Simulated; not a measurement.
# Ca2Al4Ge4, PBE: a self-consistent calculation at fixed positions

Program: an electronic-structure code (development build), plane waves with its own PAW datasets. The cell is strained, with displaced atoms. It was generated, and needn't be a real material.

## Input

Lengths are in Å, energies in eV and positions fractional. Keys for the starting density, mixing and convergence are left out.

```yaml
crystal:
  lattice:
    - [6.078475, 3.551274, 0.025058]
    - [-1.965943, 3.446979, 0.07476]
    - [3.9795, 0.175849, 7.068672]
  atoms:
    - { symbol: Ca, position: [0.996964, 0.993347, 0.001658] }
    - { symbol: Ca, position: [0.499244, 0.511916, 0.993647] }
    - { symbol: Al, position: [0.343015, 0.33276, 0.634891] }
    - { symbol: Al, position: [0.848605, 0.811175, 0.631011] }
    - { symbol: Al, position: [0.139277, 0.188351, 0.370114] }
    - { symbol: Al, position: [0.662919, 0.696072, 0.374695] }
    - { symbol: Ge, position: [0.033963, 0.632552, 0.258929] }
    - { symbol: Ge, position: [0.538753, 0.13572, 0.258106] }
    - { symbol: Ge, position: [0.464507, 0.863036, 0.7356] }
    - { symbol: Ge, position: [0.963548, 0.35906, 0.742496] }
kpoints:
  mp_grid: { grid: [3, 5, 3], shift: [0.0, 0.5, 0.5] }
magnetization:
  spin_polarized: false
scf:
  occupations: { method: fermi_dirac }
  lower_state_search: "off"
hamiltonian:
  pseudopotentials: { kind: paw }
  xc: pbe
basis:
  ecutwfc: 420
```

## Result

- Free energy: -22966.7938 eV per cell, -2296.6794 eV per atom (its zero depends on the PAW datasets)
- Energy extrapolated to zero smearing: -22966.7792 eV per cell
- Valence electrons: 88
- k-points at the start of the run: 23
- Spin: not polarised

Electrons near each atom are the smooth valence density's integral over a sphere (radii in Å: Ca 1.40, Al 1.40, Ge 1.40). The spheres may overlap, only waves up to 11 Å⁻¹ are summed, and the values aren't ionic charges.

| Atom | Electrons |
|---|---|
| Ca 1 | 8.51 |
| Ca 2 | 8.50 |
| Al 3 | 2.29 |
| Al 4 | 2.30 |
| Al 5 | 2.27 |
| Al 6 | 2.31 |
| Ge 7 | 13.39 |
| Ge 8 | 13.22 |
| Ge 9 | 13.35 |
| Ge 10 | 13.33 |

Long-wave Fourier components of the smooth valence density, as its integral over the cell times exp(-iG·r), in electrons:

| h k l | d, Å | Re | Im |
|---|---|---|---|
| 0 0 1 | 7.090 | 8.16 | 0.31 |
| 1 0 1 | 6.322 | 0.72 | -0.57 |
| 1 0 0 | 6.288 | 0.34 | 0.72 |
| 1 0 2 | 3.936 | -0.50 | 0.22 |
| 1 0 -1 | 3.912 | -0.06 | 0.62 |
| 0 1 0 | 3.857 | -0.03 | 0.57 |
| 0 1 -1 | 3.783 | -0.20 | 0.41 |
| 0 0 2 | 3.545 | -29.9 | -0.24 |
| 2 0 1 | 3.520 | -9.90 | 0.37 |
| 1 1 0 | 3.470 | -8.91 | -0.28 |
| 1 -1 1 | 3.440 | -11.9 | 0.68 |
| 1 1 1 | 3.162 | 47.7 | 0.94 |
| 2 0 2 | 3.161 | -19.7 | 0.16 |
| 2 0 0 | 3.144 | 46.9 | 0.20 |

This state isn't known to be the ground state.
